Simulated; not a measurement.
# TiGeO4, a composed functional: a self-consistent calculation at fixed positions

Program: an electronic-structure code (development build), plane waves with its own PAW datasets. The cell is a known structure type with other elements put in, at an estimated volume. It was generated, and needn't be a real material.

## Input

Lengths are in Å, energies in eV and positions fractional. Keys for the starting density, mixing and convergence are left out.

```yaml
crystal:
  lattice:
    - [-2.41883558, 2.41883558, 3.27776957]
    - [2.41883558, -2.41883558, 3.27776957]
    - [2.41883558, 2.41883558, -3.27776957]
  atoms:
    - { symbol: Ti, position: [0.0, 0.0, 0.0], spin: 1.0 }
    - { symbol: Ge, position: [0.25, 0.75, 0.5] }
    - { symbol: O, position: [0.389, 0.35, 0.503] }
    - { symbol: O, position: [0.65, 0.153, 0.039] }
    - { symbol: O, position: [0.847, 0.886, 0.497] }
    - { symbol: O, position: [0.114, 0.611, 0.961] }
kpoints:
  mp_grid: { grid: [3, 3, 3], shift: [0, 0, 0] }
magnetization:
  spin_polarized: true
scf:
  occupations: { method: fermi_dirac, width: 0.0697 }
hamiltonian:
  pseudopotentials: { kind: paw }
  xc:
    exchange: pbe
    correlation: pbe
    exx: { coeff: 0.426, omega: 0.109 }
basis:
  ecutwfc: 420
```

## Result

The hybrid ran on the mesh above. Its free energy and density were then corrected to a 5×5×5 mesh, by adding the change that a PBE run showed between the two meshes.

- Free energy: -9062.4216 eV per cell, -1510.4036 eV per atom (its zero depends on the PAW datasets)
- Valence electrons: 50
- k-points at the start of the run: 6
- Spin: collinear, with every site's spin moment under 0.01 μB

Electrons near each atom are the smooth valence density's integral over a sphere (radii in Å: Ti 1.40, Ge 1.40, O 0.95). The spheres may overlap, only waves up to 11 Å⁻¹ are summed, and the values aren't ionic charges.

| Atom | Electrons |
|---|---|
| Ti 1 | 11.76 |
| Ge 2 | 12.94 |
| O 3 | 5.63 |
| O 4 | 5.63 |
| O 5 | 5.63 |
| O 6 | 5.63 |

Long-wave Fourier components of the smooth valence density, as its integral over the cell times exp(-iG·r), in electrons:

| h k l | d, Å | Re | Im |
|---|---|---|---|
| 0 1 0 | 3.893 | 8.15 | 8.87 |
| 0 1 -1 | 3.893 | 8.15 | -8.87 |
| 1 0 0 | 3.893 | 8.15 | -8.87 |
| 1 0 -1 | 3.893 | 8.15 | 8.87 |
| 0 0 1 | 3.421 | -2.55 | 0.00 |
| 1 -1 0 | 3.421 | -2.55 | 0.00 |
| 1 1 -1 | 3.278 | -0.65 | 0.00 |
| 1 -1 1 | 2.419 | -0.49 | 0.00 |
| 1 -1 -1 | 2.419 | -0.49 | 0.00 |
| 0 2 -1 | 2.367 | 14.1 | -14.5 |
| 1 1 0 | 2.367 | 14.1 | 14.5 |
| 1 1 -2 | 2.367 | 14.1 | 14.5 |
| 2 0 -1 | 2.367 | 14.1 | -14.5 |
| 0 1 1 | 2.054 | 2.86 | -8.46 |

This state isn't known to be the ground state.
